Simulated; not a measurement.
# CoN6C6H3, a composed functional +U: a self-consistent calculation at fixed positions

Program: an electronic-structure code (development build), plane waves with its own PAW datasets. The cell is strained, with displaced atoms. It was generated, and needn't be a real material.

## Input

Lengths are in Å, energies in eV and positions fractional. Keys for the starting density, mixing and convergence are left out.

```yaml
crystal:
  lattice:
    - [6.196662, -0.076449, -0.001837]
    - [-3.164538, 5.475444, 0.01997]
    - [-0.001638, 0.019621, 5.651149]
  atoms:
    - { symbol: Co, position: [0.986086, 0.000221, 0.99337] }
    - { symbol: "N", position: [0.348259, 0.984391, 0.33503] }
    - { symbol: "N", position: [0.988394, 0.368395, 0.329995] }
    - { symbol: "N", position: [0.622672, 0.629661, 0.314841] }
    - { symbol: "N", position: [0.995936, 0.61127, 0.693684] }
    - { symbol: "N", position: [0.62311, 0.002782, 0.700168] }
    - { symbol: "N", position: [0.376304, 0.371734, 0.681004] }
    - { symbol: C, position: [0.26567, 0.020024, 0.195809] }
    - { symbol: C, position: [0.995181, 0.21301, 0.212564] }
    - { symbol: C, position: [0.765734, 0.76143, 0.206979] }
    - { symbol: C, position: [0.007883, 0.766962, 0.799979] }
    - { symbol: C, position: [0.74905, 0.985031, 0.802946] }
    - { symbol: C, position: [0.216864, 0.223857, 0.797931] }
    - { symbol: H, position: [0.508937, 0.996507, 0.49196] }
    - { symbol: H, position: [0.999661, 0.497112, 0.514807] }
    - { symbol: H, position: [0.500915, 0.501665, 0.502996] }
kpoints:
  mp_grid: { grid: [4, 4, 3], shift: [0.0, 0.0, 0.5] }
magnetization:
  spin_polarized: false
scf:
  occupations: { method: fermi_dirac }
  lower_state_search: "off"
hamiltonian:
  pseudopotentials: { kind: paw }
  xc: { exchange: { slater: 0.58, rpbe: 0.42 }, correlation: lda }
  hubbard:
    projectors: all-electron-ortho-atomic
    sites: [{ species: Co, l: d, u_eff: 3.87 }]
basis:
  ecutwfc: 420
```

## Result

- Free energy: -8922.6357 eV per cell, -557.6647 eV per atom (its zero depends on the PAW datasets)
- Energy extrapolated to zero smearing: -8922.6357 eV per cell
- Valence electrons: 74
- k-points at the start of the run: 26
- Spin: not polarised

Electrons near each atom are the smooth valence density's integral over a sphere (radii in Å: Co 1.39, N 1.02, C 1.06, H 0.66). The spheres may overlap, only waves up to 11 Å⁻¹ are summed, and the values aren't ionic charges.

| Atom | Electrons |
|---|---|
| Co 1 | 18.73 |
| N 2 | 5.75 |
| N 3 | 5.28 |
| N 4 | 5.70 |
| N 5 | 5.50 |
| N 6 | 5.75 |
| N 7 | 5.42 |
| C 8 | 5.16 |
| C 9 | 4.51 |
| C 10 | 5.16 |
| C 11 | 4.76 |
| C 12 | 5.33 |
| C 13 | 4.74 |
| H 14 | 0.63 |
| H 15 | 0.71 |
| H 16 | 0.69 |

Eigenvalues of the Hubbard occupation matrices (for one spin):

- Co 1 3d: 0.53 0.54 0.92 0.93 0.94

Long-wave Fourier components of the smooth valence density, as the integral over the cell of the density times exp(-iG·r), in electrons:

| h k l | d, Å | Re | Im |
|---|---|---|---|
| 0 0 1 | 5.651 | 8.05 | 1.26 |
| 1 -1 0 | 5.440 | 18.5 | 1.30 |
| 0 1 0 | 5.436 | 19.3 | -0.04 |
| 1 0 0 | 5.327 | 18.4 | 1.32 |
| 0 1 1 | 3.931 | 18.6 | 0.85 |
| 1 -1 -1 | 3.927 | 18.3 | 1.77 |
| 1 -1 1 | 3.912 | 17.6 | 0.70 |
| 0 1 -1 | 3.904 | 18.1 | 0.17 |
| 1 0 1 | 3.882 | 17.3 | 2.48 |
| 1 0 -1 | 3.870 | 17.4 | 1.10 |
| 1 -2 0 | 3.162 | -0.26 | 1.58 |
| 2 -1 0 | 3.098 | -2.32 | 2.28 |
| 1 1 0 | 3.095 | -1.11 | -0.33 |
| 0 0 2 | 2.825 | -9.47 | 2.75 |

This state isn't known to be the ground state. Spin polarisation was switched off, and a magnetic state may lie much lower.
